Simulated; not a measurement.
# Si2Er2Al, r2SCAN: a self-consistent calculation at fixed positions

Program: an electronic-structure code (development build), plane waves with its own PAW datasets. The cell is strained, with displaced atoms. It was generated, and needn't be a real material.

## Input

Lengths are in Å, energies in eV and positions fractional. Keys for the starting density, mixing and convergence are left out.

```yaml
crystal:
  lattice:
    - [0.052695, -0.209382, 4.1087]
    - [4.486541, -2.974083, 2.259647]
    - [4.402663, 2.927578, -2.147596]
  atoms:
    - { symbol: Si, position: [0.849093, 0.699877, 0.352425] }
    - { symbol: Si, position: [0.200996, 0.288472, 0.707932] }
    - { symbol: Er, position: [0.481487, 0.67239, 0.687685] }
    - { symbol: Er, position: [0.489072, 0.332499, 0.238393] }
    - { symbol: Al, position: [0.013377, 0.9477, 0.035164] }
kpoints:
  mp_grid: { grid: [6, 4, 4], shift: [0.5, 0.5, 0.0] }
magnetization:
  spin_polarized: false
scf:
  occupations: { method: fermi_dirac }
  lower_state_search: standard
hamiltonian:
  pseudopotentials: { kind: paw }
  xc: r2scan
basis:
  ecutwfc: 500
```

## Result

- Free energy: -26013.6301 eV per cell, -5202.7260 eV per atom (its zero depends on the PAW datasets)
- Energy extrapolated to zero smearing: -26013.2657 eV per cell
- Valence electrons: 55
- k-points at the start of the run: 48
- Spin: not polarised

Electrons near each atom are the smooth valence density's integral over a sphere (radii in Å: Si 1.40, Er 1.40, Al 1.40). The spheres may overlap, only waves up to 11 Å⁻¹ are summed, and the values aren't ionic charges.

| Atom | Electrons |
|---|---|
| Si 1 | 3.70 |
| Si 2 | 3.56 |
| Er 3 | 20.16 |
| Er 4 | 20.02 |
| Al 5 | 2.07 |

Long-wave Fourier components of the smooth valence density, as its integral over the cell times exp(-iG·r), in electrons:

| h k l | d, Å | Re | Im |
|---|---|---|---|
| 0 1 0 | 4.799 | -17.4 | 0.79 |
| 0 0 1 | 4.761 | -6.25 | -1.23 |
| 0 1 1 | 4.443 | -21.4 | -6.61 |
| 1 1 0 | 3.752 | 14.0 | 2.04 |
| 1 0 -1 | 3.682 | 1.81 | -0.60 |
| 1 1 -1 | 3.493 | -27.6 | 5.11 |
| 1 0 0 | 3.167 | -28.1 | -3.07 |
| 0 1 -1 | 2.835 | 24.5 | -6.58 |
| 1 2 0 | 2.782 | 14.5 | 1.05 |
| 1 0 -2 | 2.711 | 25.0 | -9.19 |
| 0 2 1 | 2.635 | 23.8 | 4.98 |
| 0 1 2 | 2.616 | 16.8 | 8.65 |
| 1 1 1 | 2.596 | 20.2 | 5.89 |
| 1 -1 -1 | 2.562 | 21.2 | -2.57 |

This state isn't known to be the ground state.
